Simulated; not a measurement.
# BiAgCs2Br6, r2SCAN: a self-consistent calculation at fixed positions

Program: an electronic-structure code (development build), plane waves with its own PAW datasets. The cell matches entry 4131244 of the Crystallography Open Database, at 1.045 times its volume per atom.

## Input

Lengths are in Å, energies in eV and positions fractional. Keys for the starting density, mixing and convergence are left out.

```yaml
crystal:
  lattice:
    - [0.0, 5.69892, 5.69892]
    - [5.69892, 0.0, 5.69892]
    - [5.69892, 5.69892, 0.0]
  atoms:
    - { symbol: Bi, position: [0.0, 0.0, 0.0] }
    - { symbol: Ag, position: [0.5, 0.5, 0.5] }
    - { symbol: Cs, position: [0.25, 0.25, 0.25] }
    - { symbol: Cs, position: [0.75, 0.75, 0.75] }
    - { symbol: Br, position: [0.25055, 0.74945, 0.25055] }
    - { symbol: Br, position: [0.25055, 0.74945, 0.74945] }
    - { symbol: Br, position: [0.74945, 0.25055, 0.74945] }
    - { symbol: Br, position: [0.74945, 0.25055, 0.25055] }
    - { symbol: Br, position: [0.25055, 0.25055, 0.74945] }
    - { symbol: Br, position: [0.74945, 0.74945, 0.25055] }
kpoints:
  mp_grid: { grid: [3, 3, 3], shift: [0.0, 0.0, 0.0] }
magnetization:
  spin_polarized: false
scf:
  occupations: { method: fermi_dirac }
  lower_state_search: "off"
hamiltonian:
  pseudopotentials: { kind: paw }
  xc: r2scan
basis:
  ecutwfc: 500
```

## Result

- Free energy: -48157.0859 eV per cell, -4815.7086 eV per atom (its zero depends on the PAW datasets)
- Energy extrapolated to zero smearing: -48157.0859 eV per cell
- Valence electrons: 94
- k-points at the start of the run: 4
- Spin: not polarised

Electrons near each atom are the smooth valence density's integral over a sphere (radii in Å: Bi 1.40, Ag 1.40, Cs 1.40, Br 1.40). The spheres may overlap, only waves up to 11 Å⁻¹ are summed, and the values aren't ionic charges.

| Atom | Electrons |
|---|---|
| Bi 1 | 12.56 |
| Ag 2 | 17.86 |
| Cs 3 | 6.66 |
| Cs 4 | 6.66 |
| Br 5 | 6.09 |
| Br 6 | 6.09 |
| Br 7 | 6.09 |
| Br 8 | 6.09 |
| Br 9 | 6.09 |
| Br 10 | 6.09 |

Long-wave Fourier components of the smooth valence density, as its integral over the cell times exp(-iG·r), in electrons:

| h k l | d, Å | Re | Im |
|---|---|---|---|
| 0 0 1 | 6.580 | -4.73 | 0.00 |
| 0 1 0 | 6.580 | -4.73 | 0.00 |
| 1 0 0 | 6.580 | -4.73 | 0.00 |
| 1 1 1 | 6.580 | -4.73 | 0.00 |
| 0 1 1 | 5.699 | 27.1 | 0.00 |
| 1 0 1 | 5.699 | 27.1 | 0.00 |
| 1 1 0 | 5.699 | 27.1 | 0.00 |
| 0 1 -1 | 4.030 | 25.4 | 0.00 |
| 1 0 -1 | 4.030 | 25.4 | 0.00 |
| 1 1 2 | 4.030 | 25.4 | 0.00 |
| 1 -1 0 | 4.030 | 25.4 | 0.00 |
| 1 2 1 | 4.030 | 25.4 | 0.00 |
| 2 1 1 | 4.030 | 25.4 | 0.00 |
| 1 1 -1 | 3.437 | -4.91 | 0.00 |

This state isn't known to be the ground state.
